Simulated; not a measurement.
# NaBr5YCs2, B3LYP: a self-consistent calculation at fixed positions

Program: an electronic-structure code (development build), plane waves with its own PAW datasets. The cell is a crystal's, with a point defect. It was generated, and needn't be a real material.

## Input

Lengths are in Å, energies in eV and positions fractional. Keys for the starting density, mixing and convergence are left out.

```yaml
crystal:
  lattice:
    - [-0.057276, 5.85342, 5.621115]
    - [5.604411, -0.000222, 5.564061]
    - [5.490705, 5.68266, 0.113484]
  atoms:
    - { symbol: Na, position: [0.53457, 0.531467, 0.470349] }
    - { symbol: Br, position: [0.783723, 0.269866, 0.265569] }
    - { symbol: Br, position: [0.265488, 0.735924, 0.204943] }
    - { symbol: Br, position: [0.233873, 0.75476, 0.722408] }
    - { symbol: Br, position: [0.203068, 0.24507, 0.772116] }
    - { symbol: Br, position: [0.749935, 0.770471, 0.25809] }
    - { symbol: "Y", position: [0.004862, 0.996992, 0.968739] }
    - { symbol: Cs, position: [0.254266, 0.281737, 0.250465] }
    - { symbol: Cs, position: [0.830165, 0.774153, 0.6994] }
kpoints:
  mp_grid: { grid: [2, 2, 2], shift: [0, 0, 0] }
magnetization:
  spin_polarized: false
scf:
  occupations: { method: fermi_dirac, width: 0.0985 }
hamiltonian:
  pseudopotentials: { kind: paw }
  xc: b3lyp
basis:
  ecutwfc: 420
```

## Result

The hybrid ran on the mesh above. Its free energy and density were then corrected to a 3×3×3 mesh, by adding the change that a BLYP run showed between the two meshes.

- Free energy: -30708.3713 eV per cell, -3412.0413 eV per atom (its zero depends on the PAW datasets)
- Valence electrons: 73
- k-points at the start of the run: 8
- Spin: not polarised

Electrons near each atom are the smooth valence density's integral over a sphere (radii in Å: Na 1.40, Br 1.40, Y 1.40, Cs 1.40). The spheres may overlap, only waves up to 11 Å⁻¹ are summed, and the values aren't ionic charges.

| Atom | Electrons |
|---|---|
| Na 1 | 8.37 |
| Br 2 | 6.12 |
| Br 3 | 6.14 |
| Br 4 | 6.18 |
| Br 5 | 6.21 |
| Br 6 | 6.19 |
| Y 7 | 8.84 |
| Cs 8 | 6.67 |
| Cs 9 | 6.68 |

Long-wave Fourier components of the smooth valence density, as its integral over the cell times exp(-iG·r), in electrons:

| h k l | d, Å | Re | Im |
|---|---|---|---|
| 1 0 0 | 6.599 | 7.08 | -4.99 |
| 1 1 1 | 6.516 | -0.09 | -1.67 |
| 0 1 0 | 6.515 | 0.43 | 7.61 |
| 0 0 1 | 6.342 | -0.90 | -5.91 |
| 1 0 1 | 5.764 | 19.9 | 1.89 |
| 0 1 1 | 5.574 | 9.00 | 2.84 |
| 1 1 0 | 5.534 | 10.2 | -0.69 |
| 1 -1 0 | 4.069 | 18.7 | 1.03 |
| 2 1 1 | 4.054 | 16.0 | -10.1 |
| 1 2 1 | 3.949 | 9.32 | -2.43 |
| 1 1 2 | 3.947 | 19.6 | -1.47 |
| 0 1 -1 | 3.933 | 17.6 | -7.46 |
| 1 0 -1 | 3.906 | 8.18 | -10.7 |
| 2 0 1 | 3.508 | 1.58 | 7.24 |

This state isn't known to be the ground state.
